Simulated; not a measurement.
# H2S, r2SCAN: a self-consistent calculation at fixed positions

Program: an electronic-structure code (development build), plane waves with its own PAW datasets. The cell is strained, with displaced atoms. It was generated, and needn't be a real material.

## Input

Lengths are in Å, energies in eV and positions fractional. Keys for the starting density, mixing and convergence are left out.

```yaml
crystal:
  lattice:
    - [0.066667, 2.821224, 2.81468]
    - [2.784576, 0.063534, 2.817814]
    - [2.805124, 2.844905, 0.042986]
  atoms:
    - { symbol: H, position: [0.221139, 0.187725, 0.298065] }
    - { symbol: H, position: [0.704094, 0.772848, 0.798914] }
    - { symbol: S, position: [0.992511, 0.019162, 0.005811] }
kpoints:
  mp_grid: { grid: [6, 6, 6], shift: [0.5, 0.5, 0.0] }
magnetization:
  spin_polarized: false
scf:
  occupations: { method: fermi_dirac, width: 0.0759 }
  lower_state_search: "off"
hamiltonian:
  pseudopotentials: { kind: paw }
  xc: r2scan
basis:
  ecutwfc: 500
```

## Result

- Free energy: -933.5581 eV per cell, -311.1860 eV per atom (its zero depends on the PAW datasets)
- Energy extrapolated to zero smearing: -933.5554 eV per cell
- Valence electrons: 8
- k-points at the start of the run: 108
- Spin: not polarised

Electrons near each atom are the smooth valence density's integral over a sphere (radii in Å: H 0.66, S 1.32). The spheres may overlap, only waves up to 11 Å⁻¹ are summed, and the values aren't ionic charges.

| Atom | Electrons |
|---|---|
| H 1 | 0.38 |
| H 2 | 0.38 |
| S 3 | 4.86 |

Long-wave Fourier components of the smooth valence density, as the integral over the cell of the density times exp(-iG·r), in electrons:

| h k l | d, Å | Re | Im |
|---|---|---|---|
| 1 1 1 | 3.283 | 2.65 | -0.34 |
| 0 0 1 | 3.217 | 2.80 | -0.09 |
| 0 1 0 | 3.185 | 3.00 | -0.30 |
| 1 0 0 | 3.180 | 2.70 | 0.10 |
| 1 0 1 | 2.800 | 1.26 | 0.09 |
| 1 1 0 | 2.794 | 1.32 | -0.56 |
| 0 1 1 | 2.760 | 1.22 | -0.16 |
| 1 1 2 | 1.997 | 1.25 | -0.26 |
| 2 1 1 | 1.992 | 1.25 | 0.16 |
| 1 2 1 | 1.980 | 1.15 | -0.03 |
| 0 1 -1 | 1.964 | 1.13 | 0.21 |
| 1 0 -1 | 1.948 | 1.08 | 0.38 |
| 1 -1 0 | 1.936 | 1.10 | 0.16 |
| 2 1 2 | 1.710 | 0.34 | 0.01 |

This state isn't known to be the ground state.
